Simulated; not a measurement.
# Bi2Cu2Ni2S6, r2SCAN: a self-consistent calculation at fixed positions

Program: an electronic-structure code (development build), plane waves with its own PAW datasets. The cell is a known structure type with other elements put in, at an estimated volume. It was generated, and needn't be a real material.

## Input

Lengths are in Å, energies in eV and positions fractional. Keys for the starting density, mixing and convergence are left out.

```yaml
crystal:
  lattice:
    - [3.789996, 0.0, 0.0]
    - [1.894998, -6.630771, 0.0]
    - [0.0, 0.0, -9.790696]
  atoms:
    - { symbol: Bi, position: [0.7428, 0.5144, 0.75] }
    - { symbol: Bi, position: [0.2572, 0.4856, 0.25] }
    - { symbol: Cu, position: [0.46573, 0.06854, 0.75] }
    - { symbol: Cu, position: [0.53427, 0.93146, 0.25] }
    - { symbol: Ni, position: [0.0, 0.0, 0.0] }
    - { symbol: Ni, position: [0.0, 0.0, 0.5] }
    - { symbol: S, position: [0.06312, 0.87376, 0.75] }
    - { symbol: S, position: [0.93688, 0.12624, 0.25] }
    - { symbol: S, position: [0.37473, 0.25054, 0.93989] }
    - { symbol: S, position: [0.62527, 0.74946, 0.43989] }
    - { symbol: S, position: [0.62527, 0.74946, 0.06011] }
    - { symbol: S, position: [0.37473, 0.25054, 0.56011] }
kpoints:
  mp_grid: { grid: [5, 3, 2], shift: [0.5, 0.5, 0.0] }
magnetization:
  spin_polarized: false
scf:
  occupations: { method: methfessel_paxton, width: 0.018 }
  lower_state_search: "off"
hamiltonian:
  pseudopotentials: { kind: paw }
  xc: r2scan
basis:
  ecutwfc: 500
```

## Result

- Free energy: -55210.6532 eV per cell, -4600.8878 eV per atom (its zero depends on the PAW datasets)
- Energy extrapolated to zero smearing: -55210.6531 eV per cell
- Valence electrons: 140
- k-points at the start of the run: 16
- Spin: not polarised

Electrons near each atom are the smooth valence density's integral over a sphere (radii in Å: Bi 1.40, Cu 1.40, Ni 1.38, S 1.32). The spheres may overlap, only waves up to 11 Å⁻¹ are summed, and the values aren't ionic charges.

| Atom | Electrons |
|---|---|
| Bi 1 | 12.47 |
| Bi 2 | 12.47 |
| Cu 3 | 18.94 |
| Cu 4 | 18.94 |
| Ni 5 | 17.19 |
| Ni 6 | 17.19 |
| S 7 | 5.34 |
| S 8 | 5.34 |
| S 9 | 5.26 |
| S 10 | 5.26 |
| S 11 | 5.26 |
| S 12 | 5.26 |

Long-wave Fourier components of the smooth valence density, as its integral over the cell times exp(-iG·r), in electrons:

| h k l | d, Å | Re | Im |
|---|---|---|---|
| 0 1 0 | 6.631 | 47.7 | 0.00 |
| 0 1 1 | 5.490 | 12.6 | 0.00 |
| 0 1 -1 | 5.490 | -12.6 | 0.00 |
| 0 0 2 | 4.895 | -20.3 | 0.00 |
| 0 1 2 | 3.938 | 15.2 | 0.00 |
| 0 1 -2 | 3.938 | 15.2 | 0.00 |
| 1 0 0 | 3.644 | -5.52 | 0.00 |
| 1 1 0 | 3.644 | -5.52 | 0.00 |
| 1 0 1 | 3.415 | -5.24 | 0.00 |
| 1 0 -1 | 3.415 | 5.24 | 0.00 |
| 1 1 1 | 3.415 | 5.23 | 0.00 |
| 1 1 -1 | 3.415 | -5.23 | 0.00 |
| 0 2 0 | 3.315 | 52.6 | 0.00 |
| 0 2 1 | 3.140 | 19.8 | 0.00 |

This state isn't known to be the ground state.
